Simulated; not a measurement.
# RhC4H12, a composed functional: a self-consistent calculation at fixed positions

Program: an electronic-structure code (development build), plane waves with its own PAW datasets. The system is an isolated atom, molecule or cluster in a periodic box.

## Input

Lengths are in Å, energies in eV and positions fractional. Keys for the starting density, mixing and convergence are left out.

```yaml
crystal:
  lattice:
    - [13.294465, 0.0, 0.0]
    - [0.0, 13.421608, 0.0]
    - [0.0, 0.0, 13.337479]
  atoms:
    - { symbol: Rh, position: [0.488351057, 0.511520383, 0.492049401] }
    - { symbol: C, position: [0.39704426, 0.386980962, 0.513433635] }
    - { symbol: H, position: [0.356965827, 0.383478814, 0.580904391] }
    - { symbol: H, position: [0.321216946, 0.399144885, 0.460322034] }
    - { symbol: H, position: [0.431284754, 0.318174056, 0.489737639] }
    - { symbol: C, position: [0.423772566, 0.615307802, 0.390306914] }
    - { symbol: H, position: [0.341752651, 0.639121684, 0.422439757] }
    - { symbol: H, position: [0.480509247, 0.681825944, 0.383103229] }
    - { symbol: H, position: [0.417035042, 0.574634356, 0.320180995] }
    - { symbol: C, position: [0.62963527, 0.468111921, 0.449247738] }
    - { symbol: H, position: [0.658723836, 0.409664358, 0.510313392] }
    - { symbol: H, position: [0.615987283, 0.430939075, 0.373473287] }
    - { symbol: H, position: [0.678783054, 0.523746569, 0.437744885] }
    - { symbol: C, position: [0.495880147, 0.578820092, 0.638668566] }
    - { symbol: H, position: [0.447661679, 0.545785602, 0.679819005] }
    - { symbol: H, position: [0.573078047, 0.5811615, 0.65982761] }
    - { symbol: H, position: [0.483395269, 0.654877889, 0.637593738] }
kpoints:
  mp_grid: { grid: [1, 1, 1], shift: [0.0, 0.0, 0.0] }
magnetization:
  spin_polarized: false
scf:
  occupations: { method: gaussian, width: 0.0332 }
  lower_state_search: "off"
hamiltonian:
  pseudopotentials: { kind: paw }
  xc: { exchange: r2scan, correlation: pbesol }
basis:
  ecutwfc: 500
```

## Result

- Free energy: -7623.6292 eV per cell, -448.4488 eV per atom (its zero depends on the PAW datasets)
- Energy extrapolated to zero smearing: -7623.6198 eV per cell
- Valence electrons: 45
- k-points at the start of the run: 1
- Spin: not polarised

Electrons near each atom are the smooth valence density's integral over a sphere (radii in Å: Rh 1.40, C 1.06, H 0.66). The spheres may overlap, only waves up to 11 Å⁻¹ are summed, and the values aren't ionic charges.

| Atom | Electrons |
|---|---|
| Rh 1 | 16.36 |
| C 2 | 4.33 |
| H 3 | 0.94 |
| H 4 | 0.72 |
| H 5 | 0.89 |
| C 6 | 4.18 |
| H 7 | 0.74 |
| H 8 | 0.78 |
| H 9 | 0.88 |
| C 10 | 4.35 |
| H 11 | 0.76 |
| H 12 | 0.82 |
| H 13 | 1.00 |
| C 14 | 4.60 |
| H 15 | 1.07 |
| H 16 | 0.91 |
| H 17 | 0.96 |

Long-wave Fourier components of the smooth valence density, as its integral over the cell times exp(-iG·r), in electrons:

| h k l | d, Å | Re | Im |
|---|---|---|---|
| 0 1 0 | 13.422 | -38.5 | 3.04 |
| 0 0 1 | 13.338 | -38.6 | -1.60 |
| 1 0 0 | 13.294 | -38.4 | -3.79 |
| 0 1 1 | 9.461 | 33.6 | 0.35 |
| 0 1 -1 | 9.461 | 33.0 | -1.92 |
| 1 1 0 | 9.445 | 33.5 | -1.99 |
| 1 -1 0 | 9.445 | 32.6 | 5.76 |
| 1 0 1 | 9.416 | 32.7 | 3.54 |
| 1 0 -1 | 9.416 | 32.9 | 2.65 |
| 1 1 1 | 7.708 | -28.7 | -1.66 |
| 1 1 -1 | 7.708 | -28.2 | 2.21 |
| 1 -1 1 | 7.708 | -28.8 | -1.59 |
| 1 -1 -1 | 7.708 | -28.3 | -4.82 |
| 0 2 0 | 6.711 | 23.7 | -4.57 |

This state isn't known to be the ground state.
